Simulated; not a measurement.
# Mg3Sb2, PBE: a self-consistent calculation at fixed positions

Program: an electronic-structure code (development build), plane waves with its own PAW datasets. The cell matches entry 1539534 of the Crystallography Open Database, at 0.991 times its volume per atom.

## Input

Lengths are in Å, energies in eV and positions fractional. Keys for the starting density, mixing and convergence are left out.

```yaml
crystal:
  lattice:
    - [2.279634, 3.948437, 0.0]
    - [-2.279634, 3.948437, 0.0]
    - [0.0, 0.0, 7.207292]
  atoms:
    - { symbol: Mg, position: [0.0, 0.0, 0.0] }
    - { symbol: Sb, position: [0.3333, 0.3334, 0.235] }
    - { symbol: Sb, position: [0.6667, 0.6666, 0.765] }
    - { symbol: Mg, position: [0.3333, 0.3334, 0.63] }
    - { symbol: Mg, position: [0.6667, 0.6666, 0.37] }
kpoints:
  mp_grid: { grid: [5, 5, 3], shift: [0.0, 0.0, 0.0] }
magnetization:
  spin_polarized: false
scf:
  occupations: { method: fermi_dirac }
  lower_state_search: "off"
hamiltonian:
  pseudopotentials: { kind: paw }
  xc: pbe
basis:
  ecutwfc: 420
```

## Result

- Free energy: -18742.1758 eV per cell, -3748.4352 eV per atom (its zero depends on the PAW datasets)
- Energy extrapolated to zero smearing: -18742.1701 eV per cell
- Valence electrons: 60
- k-points at the start of the run: 24
- Spin: not polarised

Electrons near each atom are the smooth valence density's integral over a sphere (radii in Å: Mg 1.40, Sb 1.40). The spheres may overlap, only waves up to 11 Å⁻¹ are summed, and the values aren't ionic charges.

| Atom | Electrons |
|---|---|
| Mg 1 | 8.67 |
| Sb 2 | 13.29 |
| Sb 3 | 13.29 |
| Mg 4 | 8.96 |
| Mg 5 | 8.96 |

Long-wave Fourier components of the smooth valence density, as its integral over the cell times exp(-iG·r), in electrons:

| h k l | d, Å | Re | Im |
|---|---|---|---|
| 0 0 1 | 7.207 | -0.88 | 0.00 |
| 0 1 0 | 3.948 | -11.0 | 0.00 |
| 1 0 0 | 3.948 | -10.9 | 0.00 |
| 1 1 0 | 3.948 | -10.9 | 0.00 |
| 0 0 2 | 3.604 | -13.6 | 0.00 |
| 0 1 1 | 3.463 | 3.89 | 0.00 |
| 0 1 -1 | 3.463 | 19.4 | 0.00 |
| 1 0 1 | 3.463 | 3.88 | 0.00 |
| 1 0 -1 | 3.463 | 19.4 | 0.00 |
| 1 1 1 | 3.463 | 19.4 | 0.00 |
| 1 1 -1 | 3.463 | 3.88 | 0.00 |
| 0 1 2 | 2.662 | 0.77 | 0.00 |
| 0 1 -2 | 2.662 | 29.0 | 0.00 |
| 1 0 2 | 2.662 | 0.75 | 0.00 |

This state isn't known to be the ground state.
